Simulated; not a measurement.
# Ag13, r2SCAN: a self-consistent calculation at fixed positions

Program: an electronic-structure code (development build), plane waves with its own PAW datasets. The cell is a slab in vacuum. It was generated, and needn't be a real material.

## Input

Lengths are in Å, energies in eV and positions fractional. Keys for the starting density, mixing and convergence are left out.

```yaml
crystal:
  lattice:
    - [4.996316, 0.0, 0.0]
    - [-0.862688, -2.769605, 0.0]
    - [0.0, 0.0, 31.82293259]
  atoms:
    - { symbol: Ag, position: [0.762834, 0.257028, 0.26710298] }
    - { symbol: Ag, position: [0.334567, 0.442518, 0.2939752] }
    - { symbol: Ag, position: [0.893223, 0.627397, 0.3438369] }
    - { symbol: Ag, position: [0.370565, 0.938402, 0.37881211] }
    - { symbol: Ag, position: [0.0202, 0.258222, 0.41901224] }
    - { symbol: Ag, position: [0.516599, 0.48885, 0.45301716] }
    - { symbol: Ag, position: [0.057738, 0.810801, 0.50098202] }
    - { symbol: Ag, position: [0.631985, 0.081399, 0.53390414] }
    - { symbol: Ag, position: [0.11238, 0.310195, 0.57085901] }
    - { symbol: Ag, position: [0.710898, 0.67216, 0.61592079] }
    - { symbol: Ag, position: [0.266848, 0.743045, 0.65077257] }
    - { symbol: Ag, position: [0.790739, 0.233618, 0.68433296] }
    - { symbol: Ag, position: [0.276296, 0.369572, 0.73289702] }
kpoints:
  mp_grid: { grid: [4, 6, 1], shift: [0.0, 0.0, 0.0] }
magnetization:
  spin_polarized: false
scf:
  occupations: { method: fermi_dirac }
  lower_state_search: "off"
hamiltonian:
  pseudopotentials: { kind: paw }
  xc: r2scan
efield:
  axis: 3
  dipole_correction: true
basis:
  ecutwfc: 500
```

## Result

- Free energy: -98847.2555 eV per cell, -7603.6350 eV per atom (its zero depends on the PAW datasets)
- Energy extrapolated to zero smearing: -98847.1935 eV per cell
- Valence electrons: 247
- k-points at the start of the run: 14
- Spin: not polarised

Electrons near each atom are the smooth valence density's integral over a sphere (radii in Å: Ag 1.40). The spheres may overlap, only waves up to 11 Å⁻¹ are summed, and the values aren't ionic charges.

| Atom | Electrons |
|---|---|
| Ag 1 | 18.10 |
| Ag 2 | 18.10 |
| Ag 3 | 18.15 |
| Ag 4 | 18.26 |
| Ag 5 | 18.26 |
| Ag 6 | 18.12 |
| Ag 7 | 18.20 |
| Ag 8 | 18.17 |
| Ag 9 | 18.22 |
| Ag 10 | 18.25 |
| Ag 11 | 18.18 |
| Ag 12 | 18.15 |
| Ag 13 | 17.95 |

Long-wave Fourier components of the smooth valence density, as its integral over the cell times exp(-iG·r), in electrons:

| h k l | d, Å | Re | Im |
|---|---|---|---|
| 0 0 1 | 31.823 | -155 | -4.15 |
| 0 0 2 | 15.912 | -2.35 | -0.44 |
| 0 0 3 | 10.608 | 50.7 | 5.90 |
| 0 0 4 | 7.956 | 1.66 | -1.17 |
| 0 0 5 | 6.365 | -27.2 | -6.88 |
| 0 0 6 | 5.304 | -4.17 | 2.13 |
| 1 0 0 | 4.770 | 6.84 | -4.85 |
| 1 0 1 | 4.718 | -0.05 | 2.62 |
| 1 0 -1 | 4.718 | -16.7 | 1.01 |
| 1 0 2 | 4.569 | 19.9 | 1.55 |
| 1 0 -2 | 4.569 | -3.90 | 3.22 |
| 0 0 7 | 4.546 | 17.9 | 13.9 |
| 1 0 3 | 4.351 | -28.2 | -0.75 |
| 1 0 -3 | 4.351 | 26.1 | -3.03 |

This state isn't known to be the ground state.
